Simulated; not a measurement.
# LaAs, a composed functional: a self-consistent calculation at fixed positions

Program: an electronic-structure code (development build), plane waves with its own PAW datasets. The cell matches entry 1527913 of the Crystallography Open Database, at 1.027 times its volume per atom.

## Input

Lengths are in Å, energies in eV and positions fractional. Keys for the starting density, mixing and convergence are left out.

```yaml
crystal:
  lattice:
    - [0.0, 3.103057, 3.103057]
    - [3.103057, 0.0, 3.103057]
    - [3.103057, 3.103057, 0.0]
  atoms:
    - { symbol: La, position: [0.0, 0.0, 0.0] }
    - { symbol: As, position: [0.5, 0.5, 0.5] }
kpoints:
  mp_grid: { grid: [3, 3, 3], shift: [0, 0, 0] }
magnetization:
  spin_polarized: false
scf:
  occupations: { method: gaussian, width: 0.1023 }
hamiltonian:
  pseudopotentials: { kind: paw }
  xc:
    exchange: pbe
    correlation: pbe
    exx: { coeff: 0.139, omega: 0.286 }
basis:
  ecutwfc: 420
```

## Result

The hybrid ran on the mesh above. Its free energy and density were then corrected to a 5×5×5 mesh, by adding the change that a PBE run showed between the two meshes.

- Free energy: -11112.6057 eV per cell, -5556.3029 eV per atom (its zero depends on the PAW datasets)
- Valence electrons: 26
- k-points at the start of the run: 4
- Spin: not polarised

Electrons near each atom are the smooth valence density's integral over a sphere (radii in Å: La 1.40, As 1.40). The spheres may overlap, only waves up to 11 Å⁻¹ are summed, and the values aren't ionic charges.

| Atom | Electrons |
|---|---|
| La 1 | 8.13 |
| As 2 | 14.18 |

Long-wave Fourier components of the smooth valence density, as its integral over the cell times exp(-iG·r), in electrons:

| h k l | d, Å | Re | Im |
|---|---|---|---|
| 0 1 0 | 3.583 | -6.13 | 0.00 |
| 1 0 0 | 3.583 | -6.13 | 0.00 |
| 0 0 1 | 3.583 | -6.13 | 0.00 |
| 1 1 1 | 3.583 | -6.13 | 0.00 |
| 0 1 1 | 3.103 | 14.5 | 0.00 |
| 1 0 1 | 3.103 | 14.5 | 0.00 |
| 1 1 0 | 3.103 | 14.5 | 0.00 |
| 0 1 -1 | 2.194 | 9.73 | 0.00 |
| 1 0 -1 | 2.194 | 9.73 | 0.00 |
| 1 1 2 | 2.194 | 9.73 | 0.00 |
| 1 2 1 | 2.194 | 9.73 | 0.00 |
| 1 -1 0 | 2.194 | 9.73 | 0.00 |
| 2 1 1 | 2.194 | 9.73 | 0.00 |
| 0 1 2 | 1.871 | -5.48 | 0.00 |

This state isn't known to be the ground state.
